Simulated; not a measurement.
# CdNb3, a composed functional: a self-consistent calculation at fixed positions

Program: an electronic-structure code (development build), plane waves with its own PAW datasets. The cell is a known structure type with other elements put in, then strained and with its atoms displaced. It was generated, and needn't be a real material.

## Input

Lengths are in Å, energies in eV and positions fractional. Keys for the starting density, mixing and convergence are left out.

```yaml
crystal:
  lattice:
    - [5.29927, 0.061385, 0.182754]
    - [0.061385, 5.154763, 0.053441]
    - [0.182754, 0.053441, 5.058829]
  atoms:
    - { symbol: Cd, position: [0.017213, 0.060409, 0.04547] }
    - { symbol: Nb, position: [0.581086, 0.942928, 0.504419] }
    - { symbol: Nb, position: [0.948889, 0.626439, 0.537746] }
    - { symbol: Nb, position: [0.464938, 0.514914, 0.076771] }
kpoints:
  mp_grid: { grid: [4, 4, 4], shift: [0.0, 0.0, 0.5] }
magnetization:
  spin_polarized: false
scf:
  occupations: { method: fermi_dirac }
  lower_state_search: "off"
hamiltonian:
  pseudopotentials: { kind: paw }
  xc:
    exchange: { pbe: { weight: 1.0, kappa: 0.885, mu: 0.1902 } }
    correlation: lda
basis:
  ecutwfc: 420
```

## Result

- Free energy: -22018.9733 eV per cell, -5504.7433 eV per atom (its zero depends on the PAW datasets)
- Energy extrapolated to zero smearing: -22018.8455 eV per cell
- Valence electrons: 59
- k-points at the start of the run: 32
- Spin: not polarised

Electrons near each atom are the smooth valence density's integral over a sphere (radii in Å: Cd 1.40, Nb 1.40). The spheres may overlap, only waves up to 11 Å⁻¹ are summed, and the values aren't ionic charges.

| Atom | Electrons |
|---|---|
| Cd 1 | 18.59 |
| Nb 2 | 11.10 |
| Nb 3 | 11.07 |
| Nb 4 | 10.84 |

Long-wave Fourier components of the smooth valence density, as its integral over the cell times exp(-iG·r), in electrons:

| h k l | d, Å | Re | Im |
|---|---|---|---|
| 1 0 0 | 5.288 | 8.03 | 4.24 |
| 0 1 0 | 5.153 | 8.35 | 5.54 |
| 0 0 1 | 5.049 | 5.43 | -6.92 |
| 1 0 1 | 3.787 | 5.03 | -8.81 |
| 1 1 0 | 3.733 | 6.11 | -1.20 |
| 1 -1 0 | 3.650 | 13.7 | 5.57 |
| 0 1 1 | 3.642 | 1.64 | -14.6 |
| 0 1 -1 | 3.571 | 6.91 | -11.8 |
| 1 0 -1 | 3.530 | 8.98 | -10.4 |
| 1 1 1 | 3.097 | 28.5 | -17.9 |
| 1 -1 1 | 3.008 | 28.3 | -1.36 |
| 1 1 -1 | 2.914 | 31.1 | -1.33 |
| 1 -1 -1 | 2.911 | 21.2 | 12.9 |
| 2 0 0 | 2.644 | 24.7 | -1.62 |

This state isn't known to be the ground state.
